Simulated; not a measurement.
# C2IrLa2, PBE: a self-consistent calculation at fixed positions

Program: an electronic-structure code (development build), plane waves with its own PAW datasets. The cell is a known structure type with other elements put in, then strained and with its atoms displaced. It was generated, and needn't be a real material.

## Input

Lengths are in Å, energies in eV and positions fractional. Keys for the starting density, mixing and convergence are left out.

```yaml
crystal:
  lattice:
    - [-0.028783, 3.857027, -0.014209]
    - [3.771463, -0.028783, 0.000467]
    - [1.870503, 1.939602, -6.785055]
  atoms:
    - { symbol: C, position: [0.165039, 0.153629, 0.664311] }
    - { symbol: C, position: [0.820686, 0.832985, 0.337023] }
    - { symbol: Ir, position: [0.999745, 0.002069, 0.000802] }
    - { symbol: La, position: [0.361879, 0.341695, 0.289513] }
    - { symbol: La, position: [0.654289, 0.644819, 0.710584] }
kpoints:
  mp_grid: { grid: [5, 5, 3], shift: [0.5, 0.5, 0.0] }
magnetization:
  spin_polarized: false
scf:
  occupations: { method: fermi_dirac }
  lower_state_search: "off"
hamiltonian:
  pseudopotentials: { kind: paw }
  xc: pbe
basis:
  ecutwfc: 420
```

## Result

- Free energy: -24936.6873 eV per cell, -4987.3375 eV per atom (its zero depends on the PAW datasets)
- Energy extrapolated to zero smearing: -24936.6068 eV per cell
- Valence electrons: 47
- k-points at the start of the run: 38
- Spin: not polarised

Electrons near each atom are the smooth valence density's integral over a sphere (radii in Å: C 1.06, Ir 1.40, La 1.40). The spheres may overlap, only waves up to 11 Å⁻¹ are summed, and the values aren't ionic charges.

| Atom | Electrons |
|---|---|
| C 1 | 3.53 |
| C 2 | 3.53 |
| Ir 3 | 15.75 |
| La 4 | 8.28 |
| La 5 | 8.28 |

Long-wave Fourier components of the smooth valence density, as its integral over the cell times exp(-iG·r), in electrons:

| h k l | d, Å | Re | Im |
|---|---|---|---|
| 0 0 1 | 6.778 | 7.08 | -0.06 |
| 1 0 1 | 3.717 | 8.00 | 0.44 |
| 1 0 0 | 3.702 | 7.89 | 0.49 |
| 0 1 0 | 3.633 | 8.53 | -0.29 |
| 0 1 1 | 3.633 | 7.28 | -0.41 |
| 0 0 2 | 3.389 | 0.18 | -0.09 |
| 1 0 2 | 2.944 | 12.2 | -0.62 |
| 1 0 -1 | 2.923 | 12.2 | -0.52 |
| 0 1 -1 | 2.896 | 12.1 | 0.01 |
| 0 1 2 | 2.895 | 11.8 | -0.09 |
| 1 -1 0 | 2.717 | 19.7 | -0.47 |
| 1 1 1 | 2.676 | 19.2 | 0.16 |
| 1 -1 1 | 2.526 | 4.77 | 0.22 |
| 1 -1 -1 | 2.517 | 4.63 | 0.25 |

This state isn't known to be the ground state.
